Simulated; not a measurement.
# PLiS3Zn, r2SCAN: a self-consistent calculation at fixed positions

Program: an electronic-structure code (development build), plane waves with its own PAW datasets. The cell is a crystal's, with a point defect. It was generated, and needn't be a real material.

## Input

Lengths are in Å, energies in eV and positions fractional. Keys for the starting density, mixing and convergence are left out.

```yaml
crystal:
  lattice:
    - [0.000886, 5.750884, 0.028646]
    - [5.755572, 0.000886, 0.001909]
    - [2.876746, 2.853634, -4.453968]
  atoms:
    - { symbol: P, position: [0.745615, 0.225018, 0.529509] }
    - { symbol: Li, position: [0.541973, 0.517243, 0.967023] }
    - { symbol: S, position: [0.430244, 0.967839, 0.721657] }
    - { symbol: S, position: [0.064599, 0.145373, 0.261001] }
    - { symbol: S, position: [0.885689, 0.352125, 0.694911] }
    - { symbol: Zn, position: [0.015364, 0.029032, 0.975808] }
kpoints:
  mp_grid: { grid: [4, 4, 4], shift: [0.0, 0.0, 0.5] }
magnetization:
  spin_polarized: false
scf:
  occupations: { method: fermi_dirac, width: 0.1242 }
  lower_state_search: "off"
hamiltonian:
  pseudopotentials: { kind: paw }
  xc: r2scan
total_charge: -1
basis:
  ecutwfc: 500
```

## Result

- Free energy: -7003.7284 eV per cell, -1167.2881 eV per atom (its zero depends on the PAW datasets)
- Energy extrapolated to zero smearing: -7003.6648 eV per cell
- Valence electrons: 39
- k-points at the start of the run: 32
- Spin: not polarised

Electrons near each atom are the smooth valence density's integral over a sphere (radii in Å: P 1.39, Li 1.40, S 1.32, Zn 1.40). The spheres may overlap, only waves up to 11 Å⁻¹ are summed, and the values aren't ionic charges.

| Atom | Electrons |
|---|---|
| P 1 | 6.11 |
| Li 2 | 2.56 |
| S 3 | 5.92 |
| S 4 | 5.63 |
| S 5 | 5.77 |
| Zn 6 | 11.57 |

Long-wave Fourier components of the smooth valence density, as its integral over the cell times exp(-iG·r), in electrons:

| h k l | d, Å | Re | Im |
|---|---|---|---|
| 1 0 0 | 4.858 | 11.4 | 2.29 |
| 0 1 0 | 4.841 | 12.6 | -10.9 |
| 0 1 1 | 4.838 | 7.01 | 3.18 |
| 1 0 1 | 4.814 | 4.20 | -7.98 |
| 0 0 1 | 4.469 | 6.49 | 6.23 |
| 1 1 1 | 4.069 | 11.3 | -3.15 |
| 1 -1 0 | 4.067 | 4.76 | 2.52 |
| 1 1 0 | 3.020 | 10.2 | -9.58 |
| 1 -1 -1 | 3.018 | 11.7 | 6.31 |
| 1 -1 1 | 2.998 | 14.1 | -5.62 |
| 1 1 2 | 2.997 | 11.3 | 7.03 |
| 0 2 1 | 2.878 | 5.67 | -0.21 |
| 2 0 1 | 2.875 | 5.04 | -1.70 |
| 1 0 -1 | 2.656 | 7.30 | -0.26 |

This state isn't known to be the ground state.
